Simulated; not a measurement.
# O2Cu2Cs2, PBE +U: a self-consistent calculation at fixed positions

Program: an electronic-structure code (development build), plane waves with its own PAW datasets. The cell matches entry 1536958 of the Crystallography Open Database, at 0.967 times its volume per atom.

## Input

Lengths are in Å, energies in eV and positions fractional. Keys for the starting density, mixing and convergence are left out.

```yaml
crystal:
  lattice:
    - [2.91694074, 5.06249183, 0.0]
    - [2.91694074, -5.06249183, 0.0]
    - [0.0, 0.0, -5.02985611]
  atoms:
    - { symbol: O, position: [0.8739, 0.1261, 0.75] }
    - { symbol: O, position: [0.1261, 0.8739, 0.25] }
    - { symbol: Cu, position: [0.0, 0.0, 0.0] }
    - { symbol: Cu, position: [0.0, 0.0, 0.5] }
    - { symbol: Cs, position: [0.3285, 0.6715, 0.75] }
    - { symbol: Cs, position: [0.6715, 0.3285, 0.25] }
kpoints:
  mp_grid: { grid: [4, 4, 4], shift: [0.5, 0.5, 0.5] }
magnetization:
  spin_polarized: true
scf:
  occupations: { method: fermi_dirac }
hamiltonian:
  pseudopotentials: { kind: paw }
  xc: pbe
  hubbard:
    projectors: all-electron-ortho-atomic
    sites: [{ species: Cu, l: d, u_eff: 4.0 }]
basis:
  ecutwfc: 420
```

## Result

- Free energy: -25726.2372 eV per cell, -4287.7062 eV per atom (its zero depends on the PAW datasets)
- Energy extrapolated to zero smearing: -25726.2371 eV per cell
- Valence electrons: 68
- k-points at the start of the run: 12
- Spin: collinear, with every site's spin moment under 0.01 μB

Electrons near each atom are the smooth valence density's integral over a sphere (radii in Å: O 0.95, Cu 1.40, Cs 1.40). The spheres may overlap, only waves up to 11 Å⁻¹ are summed, and the values aren't ionic charges.

| Atom | Electrons |
|---|---|
| O 1 | 5.69 |
| O 2 | 5.69 |
| Cu 3 | 19.40 |
| Cu 4 | 19.40 |
| Cs 5 | 6.69 |
| Cs 6 | 6.69 |

Long-wave Fourier components of the smooth valence density, as its integral over the cell times exp(-iG·r), in electrons:

| h k l | d, Å | Re | Im |
|---|---|---|---|
| 1 -1 0 | 5.062 | 27.5 | 0.00 |
| 0 1 0 | 5.055 | 36.6 | 0.00 |
| 1 0 0 | 5.055 | 36.6 | 0.00 |
| 1 -1 1 | 3.568 | -16.8 | 0.00 |
| 1 -1 -1 | 3.568 | 16.8 | 0.00 |
| 0 1 1 | 3.565 | -0.03 | 0.00 |
| 0 1 -1 | 3.565 | 0.03 | 0.00 |
| 1 0 1 | 3.565 | 0.03 | 0.00 |
| 1 0 -1 | 3.565 | -0.03 | 0.00 |
| 1 -2 0 | 2.921 | 27.9 | 0.00 |
| 2 -1 0 | 2.921 | 27.9 | 0.00 |
| 1 1 0 | 2.917 | 43.1 | 0.00 |
| 2 -2 0 | 2.531 | 17.3 | 0.00 |
| 0 2 0 | 2.527 | 24.3 | 0.00 |

This state isn't known to be the ground state.
